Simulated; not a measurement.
# SnH6K2O6, r2SCAN: a self-consistent calculation at fixed positions

Program: an electronic-structure code (development build), plane waves with its own PAW datasets. The cell matches entry 1526469 of the Crystallography Open Database, at 1.039 times its volume per atom.

## Input

Lengths are in Å, energies in eV and positions fractional. Keys for the starting density, mixing and convergence are left out.

```yaml
crystal:
  lattice:
    - [3.31295085, 1.91272896, 4.32643727]
    - [-3.31295085, 1.91272896, 4.32643727]
    - [0.0, -3.82546805, 4.32643727]
  atoms:
    - { symbol: Sn, position: [0.0, 0.0, 0.0] }
    - { symbol: H, position: [0.248, 0.326, 0.798] }
    - { symbol: H, position: [0.798, 0.248, 0.326] }
    - { symbol: H, position: [0.326, 0.798, 0.248] }
    - { symbol: H, position: [0.752, 0.674, 0.202] }
    - { symbol: H, position: [0.202, 0.752, 0.674] }
    - { symbol: H, position: [0.674, 0.202, 0.752] }
    - { symbol: K, position: [0.28715, 0.28715, 0.28715] }
    - { symbol: K, position: [0.71285, 0.71285, 0.71285] }
    - { symbol: O, position: [0.296, 0.1778, 0.7986] }
    - { symbol: O, position: [0.7986, 0.296, 0.1778] }
    - { symbol: O, position: [0.1778, 0.7986, 0.296] }
    - { symbol: O, position: [0.704, 0.8222, 0.2014] }
    - { symbol: O, position: [0.2014, 0.704, 0.8222] }
    - { symbol: O, position: [0.8222, 0.2014, 0.704] }
kpoints:
  mp_grid: { grid: [4, 4, 4], shift: [0.5, 0.5, 0.5] }
magnetization:
  spin_polarized: false
scf:
  occupations: { method: gaussian, width: 0.1198 }
  lower_state_search: "off"
hamiltonian:
  pseudopotentials: { kind: paw }
  xc: r2scan
basis:
  ecutwfc: 500
```

## Result

- Free energy: -12630.8631 eV per cell, -842.0575 eV per atom (its zero depends on the PAW datasets)
- Energy extrapolated to zero smearing: -12630.8631 eV per cell
- Valence electrons: 74
- k-points at the start of the run: 12
- Spin: not polarised

Electrons near each atom are the smooth valence density's integral over a sphere (radii in Å: Sn 1.40, H 0.66, K 1.40, O 0.95). The spheres may overlap, only waves up to 11 Å⁻¹ are summed, and the values aren't ionic charges.

| Atom | Electrons |
|---|---|
| Sn 1 | 12.56 |
| H 2 | 1.61 |
| H 3 | 1.61 |
| H 4 | 1.61 |
| H 5 | 1.61 |
| H 6 | 1.61 |
| H 7 | 1.61 |
| K 8 | 7.83 |
| K 9 | 7.83 |
| O 10 | 6.05 |
| O 11 | 6.05 |
| O 12 | 6.05 |
| O 13 | 6.05 |
| O 14 | 6.05 |
| O 15 | 6.05 |

Long-wave Fourier components of the smooth valence density, as its integral over the cell times exp(-iG·r), in electrons:

| h k l | d, Å | Re | Im |
|---|---|---|---|
| 0 0 1 | 5.248 | 12.7 | 0.00 |
| 0 1 0 | 5.248 | 12.7 | 0.00 |
| 1 0 0 | 5.248 | 12.7 | 0.00 |
| 1 1 1 | 4.326 | 11.2 | 0.00 |
| 0 1 1 | 4.299 | 8.50 | 0.00 |
| 1 0 1 | 4.299 | 8.50 | 0.00 |
| 1 1 0 | 4.299 | 8.50 | 0.00 |
| 1 -1 0 | 3.313 | 8.84 | 0.00 |
| 0 1 -1 | 3.313 | 8.84 | 0.00 |
| 1 0 -1 | 3.313 | 8.84 | 0.00 |
| 1 1 2 | 2.825 | 4.12 | 0.00 |
| 1 2 1 | 2.825 | 4.12 | 0.00 |
| 2 1 1 | 2.825 | 4.12 | 0.00 |
| 1 -1 -1 | 2.801 | 5.97 | 0.00 |

This state isn't known to be the ground state.
